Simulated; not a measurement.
# AuCrS2, Hartree-Fock: a self-consistent calculation at fixed positions

Program: an electronic-structure code (development build), plane waves with its own PAW datasets. The cell is strained, with displaced atoms. It was generated, and needn't be a real material.

## Input

Lengths are in Å, energies in eV and positions fractional. Keys for the starting density, mixing and convergence are left out.

```yaml
crystal:
  lattice:
    - [1.730391, 3.049837, -0.028462]
    - [-1.742158, 3.056631, 0.013477]
    - [-1.824398, 1.003363, 7.15037]
  atoms:
    - { symbol: Au, position: [0.902759, 0.300504, 0.489091], spin: 0.0 }
    - { symbol: Cr, position: [0.402025, 0.393403, 0.01258], spin: 3.0 }
    - { symbol: S, position: [0.932643, 0.057358, 0.838641], spin: 0.0 }
    - { symbol: S, position: [0.582726, 0.621526, 0.180107], spin: 0.0 }
kpoints:
  mp_grid: { grid: [6, 6, 3], shift: [0, 0, 0] }
magnetization:
  spin_polarized: true
scf:
  occupations: { method: gaussian, width: 0.1971 }
hamiltonian:
  pseudopotentials: { kind: paw }
  xc: hf
basis:
  ecutwfc: 420
```

## Result

- Free energy: -18142.5171 eV per cell, -4535.6293 eV per atom (its zero depends on the PAW datasets)
- Energy extrapolated to zero smearing: -18142.5171 eV per cell
- Valence electrons: 45
- k-points at the start of the run: 56
- Spin: collinear
- Total spin moment of the cell: about 3.0 μB

Electrons near each atom are the smooth valence density's integral over a sphere (radii in Å: Au 1.40, Cr 1.40, S 1.32). The spheres may overlap, only waves up to 11 Å⁻¹ are summed, and the values aren't ionic charges. The spin moments are the program's own, from other spheres that don't overlap.

| Atom | Electrons | Spin moment, μB |
|---|---|---|
| Au 1 | 17.86 | 0.00 |
| Cr 2 | 13.99 | 2.50 |
| S 3 | 5.77 | -0.05 |
| S 4 | 6.10 | -0.03 |

Long-wave Fourier components of the smooth valence density, as its integral over the cell times exp(-iG·r), in electrons:

| h k l | d, Å | Re | Im |
|---|---|---|---|
| 0 0 1 | 7.130 | 0.43 | -2.46 |
| 0 0 2 | 3.565 | 19.6 | 0.73 |
| 1 1 0 | 3.025 | 9.64 | -4.94 |
| 0 1 1 | 3.001 | -1.78 | 10.5 |
| 1 0 0 | 2.974 | 2.17 | 3.88 |
| 1 1 1 | 2.932 | -1.53 | 19.7 |
| 1 0 -1 | 2.918 | -16.8 | -14.6 |
| 0 1 0 | 2.895 | -10.1 | -15.5 |
| 1 1 -1 | 2.657 | 2.87 | 16.6 |
| 0 1 2 | 2.653 | -7.39 | -12.1 |
| 1 0 1 | 2.599 | -14.8 | -6.68 |
| 1 0 -2 | 2.491 | 3.09 | -4.83 |
| 1 1 2 | 2.479 | 5.06 | 0.60 |
| 0 1 -1 | 2.448 | -3.44 | 1.21 |

This state isn't known to be the ground state. A hybrid can settle in a wrong state on a partly filled d or f shell, so these values are doubtful.
